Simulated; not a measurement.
# Tm2O8Cr2, a composed functional: a self-consistent calculation at fixed positions

Program: an electronic-structure code (development build), plane waves with its own PAW datasets. The cell is a slab in vacuum. It was generated, and needn't be a real material.

## Input

Lengths are in Å, energies in eV and positions fractional. Keys for the starting density, mixing and convergence are left out.

```yaml
crystal:
  lattice:
    - [5.96386, 0.0, 0.0]
    - [-1.671731, 5.74088, 0.0]
    - [0.0, 0.0, 20.51695913]
  atoms:
    - { symbol: Tm, position: [0.625886, 0.374966, 0.58570859] }
    - { symbol: Tm, position: [0.803209, 0.191731, 0.41429141] }
    - { symbol: O, position: [0.838375, 0.169016, 0.5312131] }
    - { symbol: O, position: [0.147792, 0.474085, 0.4289263] }
    - { symbol: O, position: [0.047032, 0.947746, 0.44675165] }
    - { symbol: O, position: [0.522566, 0.854759, 0.43019323] }
    - { symbol: O, position: [0.59734, 0.406485, 0.46889297] }
    - { symbol: O, position: [0.909573, 0.709188, 0.56909208] }
    - { symbol: O, position: [0.380341, 0.605711, 0.5538031] }
    - { symbol: O, position: [0.283242, 0.093033, 0.57113599] }
    - { symbol: Cr, position: [0.017824, 0.979199, 0.5288173] }
    - { symbol: Cr, position: [0.409873, 0.583108, 0.47104801] }
kpoints:
  mp_grid: { grid: [3, 3, 1], shift: [0.5, 0.5, 0.0] }
magnetization:
  spin_polarized: false
scf:
  occupations: { method: fermi_dirac, width: 0.0216 }
  lower_state_search: standard
hamiltonian:
  pseudopotentials: { kind: paw }
  xc: { exchange: r2scan, correlation: pbesol }
efield:
  axis: 3
  dipole_correction: true
basis:
  ecutwfc: 500
```

## Result

- Free energy: -37203.3928 eV per cell, -3100.2827 eV per atom (its zero depends on the PAW datasets)
- Energy extrapolated to zero smearing: -37203.3481 eV per cell
- Valence electrons: 122
- k-points at the start of the run: 5
- Spin: not polarised

Electrons near each atom are the smooth valence density's integral over a sphere (radii in Å: Tm 1.40, O 0.95, Cr 1.40). The spheres may overlap, only waves up to 11 Å⁻¹ are summed, and the values aren't ionic charges.

| Atom | Electrons |
|---|---|
| Tm 1 | 20.86 |
| Tm 2 | 20.84 |
| O 3 | 5.71 |
| O 4 | 5.66 |
| O 5 | 5.64 |
| O 6 | 5.65 |
| O 7 | 5.72 |
| O 8 | 5.65 |
| O 9 | 5.64 |
| O 10 | 5.65 |
| Cr 11 | 15.30 |
| Cr 12 | 15.37 |

Long-wave Fourier components of the smooth valence density, as its integral over the cell times exp(-iG·r), in electrons:

| h k l | d, Å | Re | Im |
|---|---|---|---|
| 0 0 1 | 20.517 | -111 | -0.01 |
| 0 0 2 | 10.258 | 81.3 | 0.01 |
| 0 0 3 | 6.839 | -41.4 | 0.00 |
| 0 1 0 | 5.741 | -5.29 | -21.8 |
| 1 0 0 | 5.726 | -4.62 | 21.3 |
| 0 1 1 | 5.529 | 3.32 | 11.8 |
| 0 1 -1 | 5.529 | 5.58 | 24.1 |
| 1 0 1 | 5.515 | 5.12 | -23.2 |
| 1 0 -1 | 5.515 | 2.38 | -11.9 |
| 0 0 4 | 5.129 | 1.90 | -0.02 |
| 0 1 2 | 5.010 | -0.52 | 1.55 |
| 0 1 -2 | 5.010 | -3.91 | -17.4 |
| 1 0 2 | 5.000 | -3.58 | 16.3 |
| 1 0 -2 | 5.000 | 0.61 | -0.90 |

This state isn't known to be the ground state.
